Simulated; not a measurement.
# SbN2Nb2, B3LYP: a self-consistent calculation at fixed positions

Program: an electronic-structure code (development build), plane waves with its own PAW datasets. The cell is a known structure type with other elements put in, then strained and with its atoms displaced. It was generated, and needn't be a real material.

## Input

Lengths are in Å, energies in eV and positions fractional. Keys for the starting density, mixing and convergence are left out.

```yaml
crystal:
  lattice:
    - [0.017795, 3.647233, -0.011213]
    - [3.649391, 0.017795, -0.003621]
    - [1.839644, 1.851253, -6.086649]
  atoms:
    - { symbol: Sb, position: [0.993531, 0.018528, 0.972772], spin: 0.0 }
    - { symbol: "N", position: [0.239217, 0.723846, 0.510078], spin: 0.0 }
    - { symbol: "N", position: [0.750697, 0.23831, 0.502887], spin: 0.0 }
    - { symbol: Nb, position: [0.334131, 0.364812, 0.319579], spin: 1.0 }
    - { symbol: Nb, position: [0.643028, 0.632325, 0.676736], spin: 1.0 }
kpoints:
  mp_grid: { grid: [3, 3, 2], shift: [0, 0, 0] }
magnetization:
  spin_polarized: true
scf:
  occupations: { method: fermi_dirac }
hamiltonian:
  pseudopotentials: { kind: paw }
  xc: b3lyp
basis:
  ecutwfc: 420
```

## Result

The hybrid ran on the mesh above. Its free energy and density were then corrected to a 5×5×3 mesh, by adding the change that a BLYP run showed between the two meshes.

- Free energy: -16399.3309 eV per cell, -3279.8662 eV per atom (its zero depends on the PAW datasets)
- Valence electrons: 51
- k-points at the start of the run: 10
- Spin: collinear
- Total spin moment of the cell: about -0.1 μB

Electrons near each atom are the smooth valence density's integral over a sphere (radii in Å: Sb 1.40, N 1.02, Nb 1.40). The spheres may overlap, only waves up to 11 Å⁻¹ are summed, and the values aren't ionic charges. The spin moments are the program's own, from other spheres that don't overlap.

| Atom | Electrons | Spin moment, μB |
|---|---|---|
| Sb 1 | 13.19 | 0.01 |
| N 2 | 5.08 | 0.01 |
| N 3 | 5.06 | 0.01 |
| Nb 4 | 11.32 | -0.06 |
| Nb 5 | 11.50 | 0.00 |

Long-wave Fourier components of the smooth valence density, as its integral over the cell times exp(-iG·r), in electrons:

| h k l | d, Å | Re | Im |
|---|---|---|---|
| 0 0 1 | 6.079 | -5.75 | 2.50 |
| 1 0 1 | 3.499 | 1.98 | 1.45 |
| 0 1 1 | 3.497 | 4.29 | 0.41 |
| 0 1 0 | 3.493 | -0.78 | -1.29 |
| 1 0 0 | 3.487 | 1.53 | -0.19 |
| 0 0 2 | 3.040 | 7.19 | 2.26 |
| 1 0 2 | 2.719 | 19.3 | 4.15 |
| 0 1 2 | 2.715 | 19.8 | 2.19 |
| 0 1 -1 | 2.709 | 19.5 | -2.23 |
| 1 0 -1 | 2.703 | 19.3 | -0.36 |
| 1 1 1 | 2.592 | 12.6 | 1.09 |
| 1 -1 0 | 2.567 | 12.6 | 2.44 |
| 1 1 2 | 2.389 | 6.34 | 1.63 |
| 1 1 0 | 2.380 | 10.2 | 0.11 |

This state isn't known to be the ground state.
